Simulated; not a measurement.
# As4CdHo, a composed functional: a self-consistent calculation at fixed positions

Program: an electronic-structure code (development build), plane waves with its own PAW datasets. The cell is a known structure type with other elements put in, at an estimated volume. It was generated, and needn't be a real material.

## Input

Lengths are in Å, energies in eV and positions fractional. Keys for the starting density, mixing and convergence are left out.

```yaml
crystal:
  lattice:
    - [0.0, 3.952748, 3.952748]
    - [3.952748, 0.0, 3.952748]
    - [3.952748, 3.952748, 0.0]
  atoms:
    - { symbol: As, position: [0.37423, 0.37423, 0.37423] }
    - { symbol: As, position: [0.87731, 0.37423, 0.37423] }
    - { symbol: As, position: [0.37423, 0.37423, 0.87731] }
    - { symbol: As, position: [0.37423, 0.87731, 0.37423] }
    - { symbol: Cd, position: [0.0, 0.0, 0.0] }
    - { symbol: Ho, position: [0.75, 0.75, 0.75] }
kpoints:
  mp_grid: { grid: [4, 4, 4], shift: [0.0, 0.0, 0.0] }
magnetization:
  spin_polarized: false
scf:
  occupations: { method: fermi_dirac }
  lower_state_search: "off"
hamiltonian:
  pseudopotentials: { kind: paw }
  xc: { exchange: slater, correlation: lyp }
basis:
  ecutwfc: 420
```

## Result

- Free energy: -38019.4143 eV per cell, -6336.5691 eV per atom (its zero depends on the PAW datasets)
- Energy extrapolated to zero smearing: -38019.0572 eV per cell
- Valence electrons: 101
- k-points at the start of the run: 8
- Spin: not polarised

Electrons near each atom are the smooth valence density's integral over a sphere (radii in Å: As 1.40, Cd 1.40, Ho 1.40). The spheres may overlap, only waves up to 11 Å⁻¹ are summed, and the values aren't ionic charges.

| Atom | Electrons |
|---|---|
| As 1 | 13.96 |
| As 2 | 13.96 |
| As 3 | 13.96 |
| As 4 | 13.96 |
| Cd 5 | 18.70 |
| Ho 6 | 18.90 |

Long-wave Fourier components of the smooth valence density, as its integral over the cell times exp(-iG·r), in electrons:

| h k l | d, Å | Re | Im |
|---|---|---|---|
| 0 1 0 | 4.564 | -0.64 | -0.86 |
| 1 0 0 | 4.564 | -0.64 | -0.86 |
| 0 0 1 | 4.564 | -0.64 | -0.86 |
| 1 1 1 | 4.564 | -0.64 | 0.86 |
| 1 1 0 | 3.953 | -0.66 | 0.00 |
| 0 1 1 | 3.953 | -0.66 | 0.00 |
| 1 0 1 | 3.953 | -0.66 | 0.00 |
| 1 -1 0 | 2.795 | 25.6 | 0.00 |
| 0 1 -1 | 2.795 | 25.6 | 0.00 |
| 1 0 -1 | 2.795 | 25.6 | 0.00 |
| 1 2 1 | 2.795 | 25.6 | 0.00 |
| 2 1 1 | 2.795 | 25.6 | 0.00 |
| 1 1 2 | 2.795 | 25.6 | 0.00 |
| 0 2 1 | 2.384 | 23.2 | -23.2 |

This state isn't known to be the ground state.
